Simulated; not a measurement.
# ZrRb2Cl6, PBE: a self-consistent calculation at fixed positions

Program: an electronic-structure code (development build), plane waves with its own PAW datasets. The cell is a known structure type with other elements put in, then strained and with its atoms displaced. It was generated, and needn't be a real material.

## Input

Lengths are in Å, energies in eV and positions fractional. Keys for the starting density, mixing and convergence are left out.

```yaml
crystal:
  lattice:
    - [0.028742, 5.275343, 5.225041]
    - [5.192879, -0.011196, 5.264978]
    - [5.232301, 5.354702, -0.050618]
  atoms:
    - { symbol: Zr, position: [0.008012, 8.1e-05, 0.996038] }
    - { symbol: Rb, position: [0.231033, 0.261072, 0.248598] }
    - { symbol: Rb, position: [0.743614, 0.751651, 0.750458] }
    - { symbol: Cl, position: [0.772936, 0.2422, 0.231059] }
    - { symbol: Cl, position: [0.224115, 0.774314, 0.237598] }
    - { symbol: Cl, position: [0.231437, 0.771295, 0.769807] }
    - { symbol: Cl, position: [0.756927, 0.253518, 0.763194] }
    - { symbol: Cl, position: [0.235508, 0.238458, 0.748085] }
    - { symbol: Cl, position: [0.782439, 0.753387, 0.237531] }
kpoints:
  mp_grid: { grid: [3, 3, 3], shift: [0.0, 0.5, 0.5] }
magnetization:
  spin_polarized: false
scf:
  occupations: { method: fermi_dirac }
  lower_state_search: "off"
hamiltonian:
  pseudopotentials: { kind: paw }
  xc: pbe
basis:
  ecutwfc: 420
```

## Result

- Free energy: -17213.2114 eV per cell, -1912.5790 eV per atom (its zero depends on the PAW datasets)
- Energy extrapolated to zero smearing: -17213.2114 eV per cell
- Valence electrons: 72
- k-points at the start of the run: 14
- Spin: not polarised

Electrons near each atom are the smooth valence density's integral over a sphere (radii in Å: Zr 1.40, Rb 1.40, Cl 1.28). The spheres may overlap, only waves up to 11 Å⁻¹ are summed, and the values aren't ionic charges.

| Atom | Electrons |
|---|---|
| Zr 1 | 10.01 |
| Rb 2 | 7.42 |
| Rb 3 | 7.42 |
| Cl 4 | 6.24 |
| Cl 5 | 6.25 |
| Cl 6 | 6.27 |
| Cl 7 | 6.21 |
| Cl 8 | 6.24 |
| Cl 9 | 6.24 |

Long-wave Fourier components of the smooth valence density, as the integral over the cell of the density times exp(-iG·r), in electrons:

| h k l | d, Å | Re | Im |
|---|---|---|---|
| 0 0 1 | 6.141 | 12.5 | 0.24 |
| 0 1 0 | 6.080 | 11.6 | -0.15 |
| 1 1 1 | 6.064 | 13.7 | -0.32 |
| 1 0 0 | 6.020 | 14.6 | -0.41 |
| 1 0 1 | 5.320 | 7.33 | -2.30 |
| 1 1 0 | 5.270 | 7.31 | -1.61 |
| 0 1 1 | 5.198 | 7.32 | 0.99 |
| 0 1 -1 | 3.776 | 8.72 | -0.04 |
| 1 1 2 | 3.742 | 8.87 | 1.86 |
| 2 1 1 | 3.712 | 9.06 | 0.17 |
| 1 0 -1 | 3.704 | 8.93 | 1.81 |
| 1 2 1 | 3.697 | 8.81 | -0.67 |
| 1 -1 0 | 3.694 | 8.77 | -1.42 |
| 1 0 2 | 3.226 | 3.98 | -0.22 |

This state isn't known to be the ground state.
